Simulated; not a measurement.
# O5CuSiBa2, r2SCAN: a self-consistent calculation at fixed positions

Program: an electronic-structure code (development build), plane waves with its own PAW datasets. The cell is a known structure type with other elements put in, at an estimated volume. It was generated, and needn't be a real material.

## Input

Lengths are in Å, energies in eV and positions fractional. Keys for the starting density, mixing and convergence are left out.

```yaml
crystal:
  lattice:
    - [3.712042, 0.0, 0.0]
    - [0.0, 3.712042, 0.0]
    - [0.0, 0.0, 9.19815]
  atoms:
    - { symbol: O, position: [0.5, 0.5, 0.0] }
    - { symbol: Cu, position: [0.0, 0.0, 0.5] }
    - { symbol: O, position: [0.5, 0.0, 0.5] }
    - { symbol: O, position: [0.0, 0.5, 0.5] }
    - { symbol: Si, position: [0.0, 0.0, 0.0] }
    - { symbol: O, position: [0.0, 0.0, 0.3] }
    - { symbol: O, position: [0.0, 0.0, 0.7] }
    - { symbol: Ba, position: [0.5, 0.5, 0.308] }
    - { symbol: Ba, position: [0.5, 0.5, 0.692] }
kpoints:
  mp_grid: { grid: [5, 5, 2], shift: [0.0, 0.0, 0.5] }
magnetization:
  spin_polarized: false
scf:
  occupations: { method: fermi_dirac, width: 0.0128 }
  lower_state_search: "off"
hamiltonian:
  pseudopotentials: { kind: paw }
  xc: r2scan
basis:
  ecutwfc: 500
```

## Result

- Free energy: -22040.0209 eV per cell, -2448.8912 eV per atom (its zero depends on the PAW datasets)
- Energy extrapolated to zero smearing: -22040.0183 eV per cell
- Valence electrons: 73
- k-points at the start of the run: 6
- Spin: not polarised

Electrons near each atom are the smooth valence density's integral over a sphere (radii in Å: O 0.95, Cu 1.40, Si 1.40, Ba 1.40). The spheres may overlap, only waves up to 11 Å⁻¹ are summed, and the values aren't ionic charges.

| Atom | Electrons |
|---|---|
| O 1 | 5.43 |
| Cu 2 | 20.57 |
| O 3 | 5.79 |
| O 4 | 5.79 |
| Si 5 | 2.36 |
| O 6 | 5.67 |
| O 7 | 5.67 |
| Ba 8 | 7.58 |
| Ba 9 | 7.58 |

Long-wave Fourier components of the smooth valence density, as its integral over the cell times exp(-iG·r), in electrons:

| h k l | d, Å | Re | Im |
|---|---|---|---|
| 0 0 1 | 9.198 | -30.7 | 0.00 |
| 0 0 2 | 4.599 | 16.8 | 0.00 |
| 0 1 0 | 3.712 | 12.2 | 0.00 |
| 1 0 0 | 3.712 | 12.2 | 0.00 |
| 0 1 1 | 3.442 | -18.6 | 0.00 |
| 0 1 -1 | 3.442 | -18.6 | 0.00 |
| 1 0 1 | 3.442 | -18.6 | 0.00 |
| 1 0 -1 | 3.442 | -18.6 | 0.00 |
| 0 0 3 | 3.066 | -4.08 | 0.00 |
| 0 1 2 | 2.889 | 8.11 | 0.00 |
| 0 1 -2 | 2.889 | 8.11 | 0.00 |
| 1 0 2 | 2.889 | 8.11 | 0.00 |
| 1 0 -2 | 2.889 | 8.11 | 0.00 |
| 1 1 0 | 2.625 | 23.2 | 0.00 |

This state isn't known to be the ground state.
